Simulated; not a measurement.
# Ge4Fe4Ho2, PBE: a self-consistent calculation at fixed positions

Program: an electronic-structure code (development build), plane waves with its own PAW datasets. The cell is a slab in vacuum. It was generated, and needn't be a real material.

## Input

Lengths are in Å, energies in eV and positions fractional. Keys for the starting density, mixing and convergence are left out.

```yaml
crystal:
  lattice:
    - [3.942791, 0.0, 0.0]
    - [0.008233, -3.978216, 0.0]
    - [0.0, 0.0, 25.99109751]
  atoms:
    - { symbol: Ge, position: [0.459377, 0.402218, 0.32703506], spin: 0.0 }
    - { symbol: Ge, position: [0.947906, 0.924096, 0.52731211], spin: 0.0 }
    - { symbol: Ge, position: [0.941569, 0.926972, 0.42617093], spin: 0.0 }
    - { symbol: Ge, position: [0.492157, 0.383543, 0.62931407], spin: 0.0 }
    - { symbol: Fe, position: [0.450278, 0.950957, 0.37378592], spin: 4.0 }
    - { symbol: Fe, position: [0.951742, 0.424261, 0.57476896], spin: 4.0 }
    - { symbol: Fe, position: [0.938204, 0.425426, 0.37545243], spin: 4.0 }
    - { symbol: Fe, position: [0.466694, 0.91332, 0.57498738], spin: 4.0 }
    - { symbol: Ho, position: [0.473671, 0.403239, 0.47653342], spin: 4.0 }
    - { symbol: Ho, position: [0.99609, 0.931928, 0.67296495], spin: 4.0 }
kpoints:
  mp_grid: { grid: [5, 5, 1], shift: [0.0, 0.0, 0.0] }
magnetization:
  spin_polarized: true
scf:
  occupations: { method: fermi_dirac }
hamiltonian:
  pseudopotentials: { kind: paw }
  xc: pbe
efield:
  axis: 3
  dipole_correction: true
basis:
  ecutwfc: 420
```

## Result

- Free energy: -57741.7414 eV per cell, -5774.1741 eV per atom (its zero depends on the PAW datasets)
- Energy extrapolated to zero smearing: -57741.4877 eV per cell
- Valence electrons: 162
- k-points at the start of the run: 13
- Spin: collinear
- Total spin moment of the cell: about 12.4 μB

Electrons near each atom are the smooth valence density's integral over a sphere (radii in Å: Ge 1.40, Fe 1.40, Ho 1.40). The spheres may overlap, only waves up to 11 Å⁻¹ are summed, and the values aren't ionic charges. The spin moments are the program's own, from other spheres that don't overlap.

| Atom | Electrons | Spin moment, μB |
|---|---|---|
| Ge 1 | 13.20 | -0.07 |
| Ge 2 | 13.47 | -0.04 |
| Ge 3 | 13.37 | -0.05 |
| Ge 4 | 13.29 | -0.04 |
| Fe 5 | 15.89 | 1.51 |
| Fe 6 | 15.89 | 1.23 |
| Fe 7 | 15.83 | 1.59 |
| Fe 8 | 15.90 | 1.17 |
| Ho 9 | 18.87 | 3.58 |
| Ho 10 | 18.86 | 3.44 |

Long-wave Fourier components of the smooth valence density, as its integral over the cell times exp(-iG·r), in electrons:

| h k l | d, Å | Re | Im |
|---|---|---|---|
| 0 0 1 | 25.991 | -123 | 1.17 |
| 0 0 2 | 12.995 | 38.9 | -0.95 |
| 0 0 3 | 8.664 | 28.1 | 1.77 |
| 0 0 4 | 6.498 | -40.8 | -6.98 |
| 0 0 5 | 5.198 | 14.8 | 14.9 |
| 0 0 6 | 4.332 | 9.53 | -18.2 |
| 0 1 0 | 3.978 | 4.22 | -7.54 |
| 1 0 0 | 3.943 | -1.49 | 4.15 |
| 0 1 1 | 3.932 | -10.3 | 18.1 |
| 0 1 -1 | 3.932 | 4.99 | -7.53 |
| 1 0 1 | 3.898 | 0.02 | 9.97 |
| 1 0 -1 | 3.898 | 3.01 | -19.5 |
| 0 1 2 | 3.804 | 5.89 | -9.04 |
| 0 1 -2 | 3.804 | -6.32 | 8.62 |

This state isn't known to be the ground state. An open f shell has many self-consistent states, and a run often ends in a higher one.
